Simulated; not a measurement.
# Ge4Ba4Ag7Se16, LDA: a self-consistent calculation at fixed positions

Program: an electronic-structure code (development build), plane waves with its own PAW datasets. The cell is a crystal's, with a point defect. It was generated, and needn't be a real material.

## Input

Lengths are in Å, energies in eV and positions fractional. Keys for the starting density, mixing and convergence are left out.

```yaml
crystal:
  lattice:
    - [-0.039412, 7.082233, 8.080356]
    - [10.35186, -3.577361, 4.021517]
    - [3.457775, 3.549492, -4.064401]
  atoms:
    - { symbol: Ge, position: [0.255989, 0.118334, 0.628278] }
    - { symbol: Ge, position: [0.242226, 0.634539, 0.113777] }
    - { symbol: Ge, position: [0.747434, 0.382224, 0.878793] }
    - { symbol: Ge, position: [0.749394, 0.883611, 0.379548] }
    - { symbol: Ba, position: [0.997367, 0.986538, 0.003683] }
    - { symbol: Ba, position: [0.992976, 0.491496, 0.516414] }
    - { symbol: Ba, position: [0.506937, 0.249379, 0.252522] }
    - { symbol: Ba, position: [0.500854, 0.752242, 0.752253] }
    - { symbol: Ag, position: [0.359056, 0.416024, 0.715573] }
    - { symbol: Ag, position: [0.353623, 0.934312, 0.207198] }
    - { symbol: Ag, position: [0.851493, 0.17399, 0.474128] }
    - { symbol: Ag, position: [0.852264, 0.679883, 0.991116] }
    - { symbol: Ag, position: [0.130149, 0.832528, 0.533365] }
    - { symbol: Ag, position: [0.642044, 0.076596, 0.77943] }
    - { symbol: Ag, position: [0.646881, 0.575768, 0.282644] }
    - { symbol: Se, position: [0.436777, 0.209668, 0.750231] }
    - { symbol: Se, position: [0.426867, 0.706871, 0.254079] }
    - { symbol: Se, position: [0.934642, 0.45995, 0.004036] }
    - { symbol: Se, position: [0.923739, 0.966731, 0.5043] }
    - { symbol: Se, position: [0.237128, 0.117505, 0.248481] }
    - { symbol: Se, position: [0.235438, 0.619867, 0.764761] }
    - { symbol: Se, position: [0.734049, 0.37223, 0.52308] }
    - { symbol: Se, position: [0.732768, 0.861804, 0.995866] }
    - { symbol: Se, position: [0.073025, 0.229461, 0.688893] }
    - { symbol: Se, position: [0.072469, 0.735048, 0.202226] }
    - { symbol: Se, position: [0.572836, 0.477261, 0.94525] }
    - { symbol: Se, position: [0.565686, 0.980321, 0.442927] }
    - { symbol: Se, position: [0.262576, 0.438505, 0.291112] }
    - { symbol: Se, position: [0.266696, 0.940714, 0.79265] }
    - { symbol: Se, position: [0.755763, 0.193329, 0.029847] }
    - { symbol: Se, position: [0.758911, 0.695891, 0.535377] }
kpoints:
  mp_grid: { grid: [2, 2, 3], shift: [0.0, 0.0, 0.0] }
magnetization:
  spin_polarized: false
scf:
  occupations: { method: gaussian, width: 0.1357 }
  lower_state_search: "off"
hamiltonian:
  pseudopotentials: { kind: paw }
  xc: lda
basis:
  ecutwfc: 420
```

## Result

- Free energy: -178340.7334 eV per cell, -5752.9269 eV per atom (its zero depends on the PAW datasets)
- Energy extrapolated to zero smearing: -178340.7106 eV per cell
- Valence electrons: 485
- k-points at the start of the run: 8
- Spin: not polarised

Electrons near each atom are the smooth valence density's integral over a sphere (radii in Å: Ge 1.40, Ba 1.40, Ag 1.40, Se 1.40). The spheres may overlap, only waves up to 11 Å⁻¹ are summed, and the values aren't ionic charges.

| Atom | Electrons |
|---|---|
| Ge 1 | 13.23 |
| Ge 2 | 13.32 |
| Ge 3 | 13.41 |
| Ge 4 | 13.27 |
| Ba 5 | 7.35 |
| Ba 6 | 7.35 |
| Ba 7 | 7.35 |
| Ba 8 | 7.35 |
| Ag 9 | 18.01 |
| Ag 10 | 18.07 |
| Ag 11 | 18.03 |
| Ag 12 | 18.07 |
| Ag 13 | 18.08 |
| Ag 14 | 18.11 |
| Ag 15 | 18.07 |
| Se 16 | 15.15 |
| Se 17 | 15.10 |
| Se 18 | 15.03 |
| Se 19 | 15.21 |
| Se 20 | 15.04 |
| Se 21 | 15.12 |
| Se 22 | 15.16 |
| Se 23 | 15.11 |
| Se 24 | 15.01 |
| Se 25 | 15.18 |
| Se 26 | 15.19 |
| Se 27 | 15.13 |
| Se 28 | 14.96 |
| Se 29 | 15.21 |
| Se 30 | 15.16 |
| Se 31 | 15.14 |

Long-wave Fourier components of the smooth valence density, as its integral over the cell times exp(-iG·r), in electrons:

| h k l | d, Å | Re | Im |
|---|---|---|---|
| 0 1 0 | 11.595 | 12.0 | 15.2 |
| 1 0 0 | 10.652 | -13.4 | 16.9 |
| 1 1 0 | 8.111 | 15.7 | 5.02 |
| 1 -1 0 | 7.603 | -6.77 | -22.1 |
| 0 0 1 | 6.337 | -14.8 | 5.68 |
| 0 1 1 | 5.803 | 12.3 | 17.3 |
| 0 2 0 | 5.798 | 10.6 | -9.80 |
| 1 0 -1 | 5.757 | -11.9 | 9.81 |
| 0 1 -1 | 5.346 | -95.7 | 13.5 |
| 2 0 0 | 5.326 | -86.8 | 10.9 |
| 1 -1 -1 | 5.269 | -34.4 | -17.8 |
| 1 2 0 | 5.237 | -31.4 | -10.2 |
| 1 0 1 | 5.181 | -9.95 | 8.10 |
| 1 1 -1 | 5.050 | 14.2 | 1.39 |

This state isn't known to be the ground state.
